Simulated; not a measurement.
# PdO, HSE06: a self-consistent calculation at fixed positions

Program: an electronic-structure code (development build), plane waves with its own PAW datasets. The cell is strained, with displaced atoms. It was generated, and needn't be a real material.

## Input

Lengths are in Å, energies in eV and positions fractional. Keys for the starting density, mixing and convergence are left out.

```yaml
crystal:
  lattice:
    - [2.99375, 0.011345, -0.044766]
    - [0.011345, 2.94816, -0.055975]
    - [-0.077595, -0.097023, 5.177273]
  atoms:
    - { symbol: Pd, position: [0.113704, 0.908815, 0.924992], spin: 1.0 }
    - { symbol: O, position: [0.569528, 0.528177, 0.486047], spin: 0.0 }
kpoints:
  mp_grid: { grid: [6, 6, 4], shift: [0, 0, 0] }
magnetization:
  spin_polarized: true
scf:
  occupations: { method: methfessel_paxton, width: 0.1179 }
hamiltonian:
  pseudopotentials: { kind: paw }
  xc: hse06
basis:
  ecutwfc: 420
```

## Result

- Free energy: -7536.0573 eV per cell, -3768.0286 eV per atom (its zero depends on the PAW datasets)
- Energy extrapolated to zero smearing: -7536.0573 eV per cell
- Valence electrons: 24
- k-points at the start of the run: 76
- Spin: collinear
- Total spin moment of the cell: about 2.0 μB

Electrons near each atom are the smooth valence density's integral over a sphere (radii in Å: Pd 1.40, O 0.95). The spheres may overlap, only waves up to 11 Å⁻¹ are summed, and the values aren't ionic charges. The spin moments are the program's own, from other spheres that don't overlap.

| Atom | Electrons | Spin moment, μB |
|---|---|---|
| Pd 1 | 16.81 | 0.59 |
| O 2 | 5.14 | 1.50 |

Long-wave Fourier components of the smooth valence density, as the integral over the cell of the density times exp(-iG·r), in electrons:

| h k l | d, Å | Re | Im |
|---|---|---|---|
| 0 0 1 | 5.173 | 8.25 | 6.49 |
| 1 0 0 | 2.993 | 4.84 | -5.77 |
| 0 1 0 | 2.946 | 5.36 | 6.97 |
| 1 0 -1 | 2.624 | 7.26 | -11.6 |
| 0 1 -1 | 2.603 | 14.0 | 0.01 |
| 0 0 2 | 2.586 | 9.76 | 9.06 |
| 1 0 1 | 2.558 | 13.4 | -3.71 |
| 0 1 1 | 2.520 | 8.77 | 8.35 |
| 1 1 0 | 2.107 | 10.6 | -2.98 |
| 1 -1 0 | 2.092 | 5.16 | -8.44 |
| 1 0 -2 | 1.986 | -2.89 | -5.95 |
| 1 1 -1 | 1.985 | 3.79 | -2.35 |
| 0 1 -2 | 1.981 | 4.38 | -1.74 |
| 1 -1 1 | 1.944 | 2.22 | -4.74 |

This state isn't known to be the ground state.
